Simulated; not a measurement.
# Zn6Br4, PBE: a self-consistent calculation at fixed positions

Program: an electronic-structure code (development build), plane waves with its own PAW datasets. The cell is a slab in vacuum. It was generated, and needn't be a real material.

## Input

Lengths are in Å, energies in eV and positions fractional. Keys for the starting density, mixing and convergence are left out.

```yaml
crystal:
  lattice:
    - [6.007601, 0.0, 0.0]
    - [0.095772, 5.985329, 0.0]
    - [0.0, 0.0, 20.82563171]
  atoms:
    - { symbol: Zn, position: [0.507352, 0.988566, 0.53301501] }
    - { symbol: Zn, position: [0.979432, 0.991833, 0.54067736] }
    - { symbol: Zn, position: [0.479845, 0.495106, 0.3972027] }
    - { symbol: Zn, position: [0.485825, 0.00768, 0.39052787] }
    - { symbol: Zn, position: [0.010866, 0.48715, 0.39281536] }
    - { symbol: Zn, position: [0.991282, 0.486365, 0.52967406] }
    - { symbol: Br, position: [0.225901, 0.254064, 0.45733817] }
    - { symbol: Br, position: [0.749616, 0.258601, 0.60947213] }
    - { symbol: Br, position: [0.265326, 0.761443, 0.6091856] }
    - { symbol: Br, position: [0.758974, 0.751312, 0.46285748] }
kpoints:
  mp_grid: { grid: [3, 3, 1], shift: [0.5, 0.5, 0.0] }
magnetization:
  spin_polarized: false
scf:
  occupations: { method: fermi_dirac }
hamiltonian:
  pseudopotentials: { kind: paw }
  xc: pbe
basis:
  ecutwfc: 420
efield:
  axis: 3
  dipole_correction: true
```

## Result

- Free energy: -31043.4691 eV per cell, -3104.3469 eV per atom (its zero depends on the PAW datasets)
- Energy extrapolated to zero smearing: -31043.3666 eV per cell
- Valence electrons: 100
- k-points at the start of the run: 5
- Spin: not polarised

Electrons near each atom are the smooth valence density's integral over a sphere (radii in Å: Zn 1.40, Br 1.40). The spheres may overlap, only waves up to 11 Å⁻¹ are summed, and the values aren't ionic charges.

| Atom | Electrons |
|---|---|
| Zn 1 | 11.14 |
| Zn 2 | 11.16 |
| Zn 3 | 11.08 |
| Zn 4 | 11.03 |
| Zn 5 | 11.19 |
| Zn 6 | 11.17 |
| Br 7 | 6.30 |
| Br 8 | 6.08 |
| Br 9 | 6.05 |
| Br 10 | 6.24 |

Long-wave Fourier components of the smooth valence density, as its integral over the cell times exp(-iG·r), in electrons:

| h k l | d, Å | Re | Im |
|---|---|---|---|
| 0 0 1 | 20.826 | -86.6 | -9.15 |
| 0 0 2 | 10.413 | 53.1 | 12.7 |
| 0 0 3 | 6.942 | -15.1 | -7.68 |
| 1 0 0 | 6.007 | 0.50 | -0.51 |
| 0 1 0 | 5.985 | -0.02 | -1.29 |
| 1 0 1 | 5.771 | -5.11 | 8.22 |
| 1 0 -1 | 5.771 | 0.07 | -8.44 |
| 0 1 1 | 5.753 | -2.98 | 10.2 |
| 0 1 -1 | 5.753 | -0.31 | -8.43 |
| 0 0 4 | 5.206 | -11.9 | -4.92 |
| 1 0 2 | 5.203 | 11.6 | -12.0 |
| 1 0 -2 | 5.203 | 3.21 | 15.3 |
| 0 1 2 | 5.189 | 7.88 | -15.4 |
| 0 1 -2 | 5.189 | 3.61 | 15.7 |

This state isn't known to be the ground state.
